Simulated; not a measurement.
# H8Pd2Mg4, r2SCAN: a self-consistent calculation at fixed positions

Program: an electronic-structure code (development build), plane waves with its own PAW datasets. The cell is a known structure type with other elements put in, at an estimated volume. It was generated, and needn't be a real material.

## Input

Lengths are in Å, energies in eV and positions fractional. Keys for the starting density, mixing and convergence are left out.

```yaml
crystal:
  lattice:
    - [3.493832, 4.195004, 0.0]
    - [3.493832, -4.195004, 0.0]
    - [0.0, 0.0, -4.811475]
  atoms:
    - { symbol: H, position: [0.277, 0.723, 0.515] }
    - { symbol: H, position: [0.723, 0.277, 0.015] }
    - { symbol: H, position: [0.723, 0.277, 0.485] }
    - { symbol: H, position: [0.277, 0.723, 0.985] }
    - { symbol: Pd, position: [0.135, 0.865, 0.75] }
    - { symbol: Pd, position: [0.865, 0.135, 0.25] }
    - { symbol: H, position: [0.8779, 0.6541, 0.75] }
    - { symbol: H, position: [0.1221, 0.3459, 0.25] }
    - { symbol: H, position: [0.6541, 0.8779, 0.25] }
    - { symbol: H, position: [0.3459, 0.1221, 0.75] }
    - { symbol: Mg, position: [0.649, 0.931, 0.75] }
    - { symbol: Mg, position: [0.351, 0.069, 0.25] }
    - { symbol: Mg, position: [0.931, 0.649, 0.25] }
    - { symbol: Mg, position: [0.069, 0.351, 0.75] }
kpoints:
  mp_grid: { grid: [4, 4, 4], shift: [0.5, 0.5, 0.5] }
magnetization:
  spin_polarized: false
scf:
  occupations: { method: methfessel_paxton, width: 0.0265 }
  lower_state_search: "off"
hamiltonian:
  pseudopotentials: { kind: paw }
  xc: r2scan
basis:
  ecutwfc: 500
```

## Result

- Free energy: -21806.3767 eV per cell, -1557.5983 eV per atom (its zero depends on the PAW datasets)
- Energy extrapolated to zero smearing: -21806.3767 eV per cell
- Valence electrons: 84
- k-points at the start of the run: 12
- Spin: not polarised

Electrons near each atom are the smooth valence density's integral over a sphere (radii in Å: H 0.66, Pd 1.40, Mg 1.40). The spheres may overlap, only waves up to 11 Å⁻¹ are summed, and the values aren't ionic charges.

| Atom | Electrons |
|---|---|
| H 1 | 0.70 |
| H 2 | 0.70 |
| H 3 | 0.70 |
| H 4 | 0.70 |
| Pd 5 | 18.01 |
| Pd 6 | 18.01 |
| H 7 | 0.72 |
| H 8 | 0.72 |
| H 9 | 0.72 |
| H 10 | 0.72 |
| Mg 11 | 8.97 |
| Mg 12 | 8.97 |
| Mg 13 | 8.97 |
| Mg 14 | 8.97 |

Long-wave Fourier components of the smooth valence density, as its integral over the cell times exp(-iG·r), in electrons:

| h k l | d, Å | Re | Im |
|---|---|---|---|
| 0 1 0 | 5.369 | 25.9 | 0.00 |
| 1 0 0 | 5.369 | 25.9 | 0.00 |
| 1 -1 0 | 4.195 | -12.6 | 0.00 |
| 0 1 1 | 3.583 | -14.3 | 0.00 |
| 0 1 -1 | 3.583 | 14.3 | 0.00 |
| 1 0 1 | 3.583 | 14.3 | 0.00 |
| 1 0 -1 | 3.583 | -14.3 | 0.00 |
| 1 1 0 | 3.494 | -0.05 | 0.00 |
| 1 -1 1 | 3.162 | -1.42 | 0.00 |
| 1 -1 -1 | 3.162 | 1.42 | 0.00 |
| 0 2 0 | 2.685 | -0.76 | 0.00 |
| 2 0 0 | 2.685 | -0.76 | 0.00 |
| 1 -2 0 | 2.596 | -21.5 | 0.00 |
| 2 -1 0 | 2.596 | -21.5 | 0.00 |

This state isn't known to be the ground state.
